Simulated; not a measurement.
# C4O4, HSE06: a self-consistent calculation at fixed positions

Program: an electronic-structure code (development build), plane waves with its own PAW datasets. The cell is strained, with displaced atoms. It was generated, and needn't be a real material.

## Input

Lengths are in Å, energies in eV and positions fractional. Keys for the starting density, mixing and convergence are left out.

```yaml
crystal:
  lattice:
    - [5.63861236, 0.00447571, -0.00167926]
    - [0.00447571, 5.64025375, -0.00144009]
    - [-0.00167926, -0.00144009, 5.63652514]
  atoms:
    - { symbol: C, position: [0.94159161, 0.95849898, 0.95026004] }
    - { symbol: C, position: [0.54347536, 0.04299893, 0.45927218] }
    - { symbol: C, position: [0.45614461, 0.53070604, 0.03869425] }
    - { symbol: C, position: [0.04852993, 0.45992768, 0.54150927] }
    - { symbol: O, position: [0.08218007, 0.06395298, 0.07007087] }
    - { symbol: O, position: [0.4297268, 0.92735329, 0.55557961] }
    - { symbol: O, position: [0.56482281, 0.43389043, 0.94029639] }
    - { symbol: O, position: [0.93915766, 0.57187597, 0.43317531] }
kpoints:
  mp_grid: { grid: [2, 2, 2], shift: [0, 0, 0] }
magnetization:
  spin_polarized: false
scf:
  occupations: { method: fermi_dirac }
hamiltonian:
  pseudopotentials: { kind: paw }
  xc: hse06
basis:
  ecutwfc: 420
```

## Result

The hybrid ran on the mesh above. Its free energy and density were then corrected to a 3×3×3 mesh, by adding the change that a PBE run showed between the two meshes.

- Free energy: -3263.1234 eV per cell, -407.8904 eV per atom (its zero depends on the PAW datasets)
- Valence electrons: 40
- k-points at the start of the run: 8
- Spin: not polarised

Electrons near each atom are the smooth valence density's integral over a sphere (radii in Å: C 1.06, O 0.95). The spheres may overlap, only waves up to 11 Å⁻¹ are summed, and the values aren't ionic charges.

| Atom | Electrons |
|---|---|
| C 1 | 4.35 |
| C 2 | 5.13 |
| C 3 | 5.61 |
| C 4 | 5.08 |
| O 5 | 5.88 |
| O 6 | 6.15 |
| O 7 | 6.32 |
| O 8 | 6.14 |

Long-wave Fourier components of the smooth valence density, as its integral over the cell times exp(-iG·r), in electrons:

| h k l | d, Å | Re | Im |
|---|---|---|---|
| 0 1 0 | 5.640 | -0.09 | 0.21 |
| 1 0 0 | 5.639 | -0.31 | -0.70 |
| 0 0 1 | 5.636 | -0.15 | -0.50 |
| 1 1 0 | 3.991 | -0.18 | -3.92 |
| 0 1 -1 | 3.988 | -0.33 | -4.79 |
| 1 0 -1 | 3.987 | -0.12 | 4.17 |
| 0 1 1 | 3.986 | -0.40 | -5.10 |
| 1 0 1 | 3.985 | -0.88 | -3.89 |
| 1 -1 0 | 3.985 | 0.08 | -4.60 |
| 1 1 -1 | 3.258 | 22.1 | -1.10 |
| 1 1 1 | 3.256 | 21.5 | 1.05 |
| 1 -1 -1 | 3.254 | 23.0 | 0.23 |
| 1 -1 1 | 3.254 | 21.9 | -1.14 |
| 0 2 0 | 2.820 | 17.8 | 0.26 |

This state isn't known to be the ground state.
